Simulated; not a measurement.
# Cl2, r2SCAN: a self-consistent calculation at fixed positions

Program: an electronic-structure code (development build), plane waves with its own PAW datasets. The system is an isolated atom, molecule or cluster in a periodic box.

## Input

Lengths are in Å, energies in eV and positions fractional. Keys for the starting density, mixing and convergence are left out.

```yaml
crystal:
  lattice:
    - [11.197362, 0.0, 0.0]
    - [0.0, 9.229876, 0.0]
    - [0.0, 0.0, 10.822714]
  atoms:
    - { symbol: Cl, position: [0.575948441, 0.496318273, 0.423101629], spin: 1.0 }
    - { symbol: Cl, position: [0.424051559, 0.503681727, 0.576898371], spin: 1.0 }
kpoints:
  mp_grid: { grid: [1, 1, 1], shift: [0.0, 0.0, 0.0] }
magnetization:
  spin_polarized: true
scf:
  occupations: { method: gaussian, width: 0.0225 }
hamiltonian:
  pseudopotentials: { kind: paw }
  xc: r2scan
basis:
  ecutwfc: 500
```

## Result

- Free energy: -2166.1777 eV per cell, -1083.0888 eV per atom (its zero depends on the PAW datasets)
- Energy extrapolated to zero smearing: -2166.1777 eV per cell
- Valence electrons: 14
- k-points at the start of the run: 1
- Spin: collinear, with every site's spin moment under 0.01 μB

Electrons near each atom are the smooth valence density's integral over a sphere (radii in Å: Cl 1.28). The spheres may overlap, only waves up to 11 Å⁻¹ are summed, and the values aren't ionic charges.

| Atom | Electrons |
|---|---|
| Cl 1 | 5.91 |
| Cl 2 | 5.91 |

Long-wave Fourier components of the smooth valence density, as its integral over the cell times exp(-iG·r), in electrons:

| h k l | d, Å | Re | Im |
|---|---|---|---|
| 1 0 0 | 11.197 | -11.8 | 0.00 |
| 0 0 1 | 10.823 | -11.7 | 0.00 |
| 0 1 0 | 9.230 | -12.9 | 0.00 |
| 1 0 1 | 7.782 | 12.5 | 0.00 |
| 1 0 -1 | 7.782 | 7.31 | 0.00 |
| 1 1 0 | 7.122 | 11.0 | 0.00 |
| 1 -1 0 | 7.122 | 10.8 | 0.00 |
| 0 1 1 | 7.023 | 10.7 | 0.00 |
| 0 1 -1 | 7.023 | 10.9 | 0.00 |
| 1 1 1 | 5.949 | -11.5 | 0.00 |
| 1 1 -1 | 5.949 | -6.96 | 0.00 |
| 1 -1 1 | 5.949 | -11.5 | 0.00 |
| 1 -1 -1 | 5.949 | -6.53 | 0.00 |
| 2 0 0 | 5.599 | 6.63 | 0.00 |

This state isn't known to be the ground state.
